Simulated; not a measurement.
# SrRuO2, a composed functional: a self-consistent calculation at fixed positions

Program: an electronic-structure code (development build), plane waves with its own PAW datasets. The cell is a known structure type with other elements put in, at an estimated volume. It was generated, and needn't be a real material.

## Input

Lengths are in Å, energies in eV and positions fractional. Keys for the starting density, mixing and convergence are left out.

```yaml
crystal:
  lattice:
    - [4.101452, 0.0, 0.0]
    - [0.0, 4.101452, 0.0]
    - [0.0, 0.0, 3.570914]
  atoms:
    - { symbol: Sr, position: [0.5, 0.5, 0.5], spin: 0.0 }
    - { symbol: Ru, position: [0.0, 0.0, 0.0], spin: 2.0 }
    - { symbol: O, position: [0.5, 0.0, 0.0], spin: 0.0 }
    - { symbol: O, position: [0.0, 0.5, 0.0], spin: 0.0 }
kpoints:
  mp_grid: { grid: [3, 3, 3], shift: [0, 0, 0] }
magnetization:
  spin_polarized: true
scf:
  occupations: { method: fermi_dirac }
hamiltonian:
  pseudopotentials: { kind: paw }
  xc:
    exchange: pbe
    correlation: pbe
    exx: { coeff: 0.243, omega: 0.185 }
basis:
  ecutwfc: 420
```

## Result

The hybrid ran on the mesh above. Its free energy and density were then corrected to a 5×5×5 mesh, by adding the change that a PBE run showed between the two meshes.

- Free energy: -10563.0834 eV per cell, -2640.7708 eV per atom (its zero depends on the PAW datasets)
- Valence electrons: 38
- Spin: collinear
- Total spin moment of the cell: about 1.8 μB

Electrons near each atom are the smooth valence density's integral over a sphere (radii in Å: Sr 1.40, Ru 1.40, O 0.95). The spheres may overlap, only waves up to 11 Å⁻¹ are summed, and the values aren't ionic charges. The spin moments are the program's own, from other spheres that don't overlap.

| Atom | Electrons | Spin moment, μB |
|---|---|---|
| Sr 1 | 8.03 | -0.02 |
| Ru 2 | 15.16 | 1.49 |
| O 3 | 5.69 | 0.20 |
| O 4 | 5.69 | 0.20 |

Long-wave Fourier components of the smooth valence density, as its integral over the cell times exp(-iG·r), in electrons:

| h k l | d, Å | Re | Im |
|---|---|---|---|
| 0 1 0 | 4.101 | 5.70 | 0.00 |
| 1 0 0 | 4.101 | 5.70 | 0.00 |
| 0 0 1 | 3.571 | 15.1 | 0.00 |
| 1 1 0 | 2.900 | 5.04 | 0.00 |
| 1 -1 0 | 2.900 | 4.99 | 0.00 |
| 0 1 1 | 2.693 | 12.5 | 0.00 |
| 0 1 -1 | 2.693 | 12.5 | 0.00 |
| 1 0 1 | 2.693 | 12.5 | 0.00 |
| 1 0 -1 | 2.693 | 12.5 | 0.00 |
| 1 1 1 | 2.251 | -3.10 | 0.00 |
| 1 1 -1 | 2.251 | -3.10 | 0.00 |
| 1 -1 1 | 2.251 | -3.10 | 0.00 |
| 1 -1 -1 | 2.251 | -3.10 | 0.00 |
| 0 2 0 | 2.051 | 14.9 | 0.00 |

This state isn't known to be the ground state.
